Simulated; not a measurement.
# O6Ba2MoCo, r2SCAN +U: a self-consistent calculation at fixed positions

Program: an electronic-structure code (development build), plane waves with its own PAW datasets. The cell is strained, with displaced atoms. It was generated, and needn't be a real material.

## Input

Lengths are in Å, energies in eV and positions fractional. Keys for the starting density, mixing and convergence are left out.

```yaml
crystal:
  lattice:
    - [-0.003116, 4.070127, 4.08551]
    - [4.027579, 0.023106, 4.059288]
    - [4.075558, 4.091884, -0.024873]
  atoms:
    - { symbol: O, position: [0.747545, 0.263528, 0.258826], spin: 0.0 }
    - { symbol: O, position: [0.281762, 0.734947, 0.237225], spin: 0.0 }
    - { symbol: O, position: [0.242561, 0.768463, 0.724996], spin: 0.0 }
    - { symbol: O, position: [0.743753, 0.257957, 0.729859], spin: 0.0 }
    - { symbol: O, position: [0.280878, 0.25565, 0.738767], spin: 0.0 }
    - { symbol: O, position: [0.747099, 0.720294, 0.262532], spin: 0.0 }
    - { symbol: Ba, position: [0.258349, 0.23973, 0.232127], spin: 0.0 }
    - { symbol: Ba, position: [0.750127, 0.758262, 0.742382], spin: 0.0 }
    - { symbol: Mo, position: [0.501188, 0.51869, 0.471224], spin: 2.0 }
    - { symbol: Co, position: [0.021317, 0.004192, 0.991473], spin: 3.0 }
kpoints:
  mp_grid: { grid: [4, 4, 4], shift: [0.5, 0.0, 0.5] }
magnetization:
  spin_polarized: true
  magnetic_field: 4.28
scf:
  occupations: { method: fermi_dirac }
hamiltonian:
  pseudopotentials: { kind: paw }
  xc: r2scan
  hubbard:
    projectors: all-electron-ortho-atomic
    sites:
      - { species: Co, l: d, u_eff: 4.33 }
      - { species: Mo, l: d, u_eff: 1.18 }
basis:
  ecutwfc: 500
```

## Result

- Free energy: -25446.4172 eV per cell, -2544.6417 eV per atom (its zero depends on the PAW datasets)
- Energy extrapolated to zero smearing: -25446.4172 eV per cell
- Valence electrons: 87
- k-points at the start of the run: 32
- Spin: collinear
- Total spin moment of the cell: about 3.0 μB

Electrons near each atom are the smooth valence density's integral over a sphere (radii in Å: O 0.95, Ba 1.40, Mo 1.40, Co 1.39). The spheres may overlap, only waves up to 11 Å⁻¹ are summed, and the values aren't ionic charges. The spin moments are the program's own, from other spheres that don't overlap.

| Atom | Electrons | Spin moment, μB |
|---|---|---|
| O 1 | 5.77 | 0.02 |
| O 2 | 5.80 | 0.03 |
| O 3 | 5.72 | 0.03 |
| O 4 | 5.70 | 0.03 |
| O 5 | 5.74 | 0.03 |
| O 6 | 5.78 | 0.02 |
| Ba 7 | 7.40 | 0.00 |
| Ba 8 | 7.40 | 0.00 |
| Mo 9 | 13.66 | 0.02 |
| Co 10 | 16.30 | 2.63 |

Long-wave Fourier components of the smooth valence density, as the integral over the cell of the density times exp(-iG·r), in electrons:

| h k l | d, Å | Re | Im |
|---|---|---|---|
| 0 0 1 | 4.735 | 2.54 | -0.95 |
| 1 0 0 | 4.701 | 1.50 | -1.64 |
| 1 1 1 | 4.697 | -0.11 | -2.09 |
| 0 1 0 | 4.661 | 3.20 | 0.58 |
| 1 1 0 | 4.085 | 23.3 | -4.43 |
| 1 0 1 | 4.069 | 23.1 | -0.40 |
| 0 1 1 | 4.053 | 23.3 | 2.64 |
| 1 0 -1 | 2.895 | 16.5 | -5.03 |
| 1 1 2 | 2.888 | 16.8 | 0.15 |
| 2 1 1 | 2.883 | 16.8 | -1.04 |
| 0 1 -1 | 2.882 | 16.5 | -4.85 |
| 1 2 1 | 2.859 | 16.8 | -0.50 |
| 1 -1 0 | 2.856 | 16.6 | -2.44 |
| 1 1 -1 | 2.471 | 6.91 | -0.47 |

This state isn't known to be the ground state.
